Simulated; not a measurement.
# GaCl6K2, a composed functional: a self-consistent calculation at fixed positions

Program: an electronic-structure code (development build), plane waves with its own PAW datasets. The cell is a known structure type with other elements put in, at an estimated volume. It was generated, and needn't be a real material.

## Input

Lengths are in Å, energies in eV and positions fractional. Keys for the starting density, mixing and convergence are left out.

```yaml
crystal:
  lattice:
    - [0.0, 5.065536, 5.065536]
    - [5.065536, 0.0, 5.065536]
    - [5.065536, 5.065536, 0.0]
  atoms:
    - { symbol: Ga, position: [0.0, 0.0, 0.0] }
    - { symbol: Cl, position: [0.7601, 0.2399, 0.7601] }
    - { symbol: Cl, position: [0.7601, 0.2399, 0.2399] }
    - { symbol: Cl, position: [0.2399, 0.7601, 0.2399] }
    - { symbol: Cl, position: [0.2399, 0.7601, 0.7601] }
    - { symbol: Cl, position: [0.7601, 0.7601, 0.2399] }
    - { symbol: Cl, position: [0.2399, 0.2399, 0.7601] }
    - { symbol: K, position: [0.75, 0.75, 0.75] }
    - { symbol: K, position: [0.25, 0.25, 0.25] }
kpoints:
  mp_grid: { grid: [3, 3, 3], shift: [0.0, 0.0, 0.0] }
magnetization:
  spin_polarized: false
scf:
  occupations: { method: fermi_dirac }
  lower_state_search: "off"
hamiltonian:
  pseudopotentials: { kind: paw }
  xc: { exchange: slater, correlation: pbe }
basis:
  ecutwfc: 420
```

## Result

- Free energy: -12790.0363 eV per cell, -1421.1151 eV per atom (its zero depends on the PAW datasets)
- Energy extrapolated to zero smearing: -12789.9213 eV per cell
- Valence electrons: 73
- k-points at the start of the run: 4
- Spin: not polarised

Electrons near each atom are the smooth valence density's integral over a sphere (radii in Å: Ga 1.40, Cl 1.28, K 1.40). The spheres may overlap, only waves up to 11 Å⁻¹ are summed, and the values aren't ionic charges.

| Atom | Electrons |
|---|---|
| Ga 1 | 11.98 |
| Cl 2 | 6.07 |
| Cl 3 | 6.07 |
| Cl 4 | 6.07 |
| Cl 5 | 6.07 |
| Cl 6 | 6.07 |
| Cl 7 | 6.07 |
| K 8 | 7.77 |
| K 9 | 7.77 |

Long-wave Fourier components of the smooth valence density, as its integral over the cell times exp(-iG·r), in electrons:

| h k l | d, Å | Re | Im |
|---|---|---|---|
| 0 1 0 | 5.849 | 13.6 | 0.00 |
| 1 0 0 | 5.849 | 13.6 | 0.00 |
| 0 0 1 | 5.849 | 13.6 | 0.00 |
| 1 1 1 | 5.849 | 13.6 | 0.00 |
| 0 1 1 | 5.066 | 8.22 | 0.00 |
| 1 0 1 | 5.066 | 8.22 | 0.00 |
| 1 1 0 | 5.066 | 8.22 | 0.00 |
| 1 2 1 | 3.582 | 12.8 | 0.00 |
| 1 -1 0 | 3.582 | 12.8 | 0.00 |
| 2 1 1 | 3.582 | 12.8 | 0.00 |
| 0 1 -1 | 3.582 | 12.8 | 0.00 |
| 1 0 -1 | 3.582 | 12.8 | 0.00 |
| 1 1 2 | 3.582 | 12.8 | 0.00 |
| 0 1 2 | 3.055 | 8.56 | 0.00 |

This state isn't known to be the ground state.
